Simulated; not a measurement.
# Bi2Rb6, a composed functional: a self-consistent calculation at fixed positions

Program: an electronic-structure code (development build), plane waves with its own PAW datasets. The cell is a known structure type with other elements put in, at an estimated volume. It was generated, and needn't be a real material.

## Input

Lengths are in Å, energies in eV and positions fractional. Keys for the starting density, mixing and convergence are left out.

```yaml
crystal:
  lattice:
    - [6.416249, 0.0, 0.0]
    - [-3.208124, 5.556639, 0.0]
    - [0.0, 0.0, 11.37094]
  atoms:
    - { symbol: Bi, position: [0.3333, 0.6667, 0.25] }
    - { symbol: Bi, position: [0.6666, 0.3333, 0.75] }
    - { symbol: Rb, position: [0.0, 0.0, 0.25] }
    - { symbol: Rb, position: [0.0, 0.0, 0.75] }
    - { symbol: Rb, position: [0.3333, 0.6667, 0.583] }
    - { symbol: Rb, position: [0.6666, 0.3333, 0.083] }
    - { symbol: Rb, position: [0.3333, 0.6667, 0.917] }
    - { symbol: Rb, position: [0.6667, 0.3334, 0.417] }
kpoints:
  mp_grid: { grid: [2, 2, 1], shift: [0, 0, 0] }
magnetization:
  spin_polarized: false
scf:
  occupations: { method: fermi_dirac }
hamiltonian:
  pseudopotentials: { kind: paw }
  xc:
    exchange: hjs_pbesol
    correlation: pbesol
    exx: { coeff: 0.223, omega: 0.184 }
basis:
  ecutwfc: 420
```

## Result

The hybrid ran on the mesh above. Its free energy and density were then corrected to a 3×3×2 mesh, by adding the change that a PBEsol run showed between the two meshes.

- Free energy: -43955.0991 eV per cell, -5494.3874 eV per atom (its zero depends on the PAW datasets)
- Valence electrons: 84
- k-points at the start of the run: 4
- Spin: not polarised

Electrons near each atom are the smooth valence density's integral over a sphere (radii in Å: Bi 1.40, Rb 1.40). The spheres may overlap, only waves up to 11 Å⁻¹ are summed, and the values aren't ionic charges.

| Atom | Electrons |
|---|---|
| Bi 1 | 12.88 |
| Bi 2 | 12.88 |
| Rb 3 | 7.47 |
| Rb 4 | 7.47 |
| Rb 5 | 7.46 |
| Rb 6 | 7.46 |
| Rb 7 | 7.46 |
| Rb 8 | 7.46 |

Long-wave Fourier components of the smooth valence density, as its integral over the cell times exp(-iG·r), in electrons:

| h k l | d, Å | Re | Im |
|---|---|---|---|
| 0 0 2 | 5.686 | -25.5 | 0.00 |
| 0 1 0 | 5.557 | -12.7 | 0.00 |
| 1 0 0 | 5.557 | -12.7 | -0.01 |
| 1 -1 0 | 5.557 | -12.7 | -0.01 |
| 0 1 1 | 4.992 | 9.54 | 0.00 |
| 0 1 -1 | 4.992 | -9.53 | 0.00 |
| 1 0 1 | 4.992 | -9.53 | -0.01 |
| 1 0 -1 | 4.992 | 9.53 | 0.00 |
| 1 -1 1 | 4.992 | 9.53 | 0.00 |
| 1 -1 -1 | 4.992 | -9.53 | 0.00 |
| 0 1 2 | 3.974 | -6.52 | 0.00 |
| 0 1 -2 | 3.974 | -6.51 | 0.00 |
| 1 0 2 | 3.974 | -6.51 | 0.00 |
| 1 0 -2 | 3.974 | -6.51 | 0.00 |

This state isn't known to be the ground state.
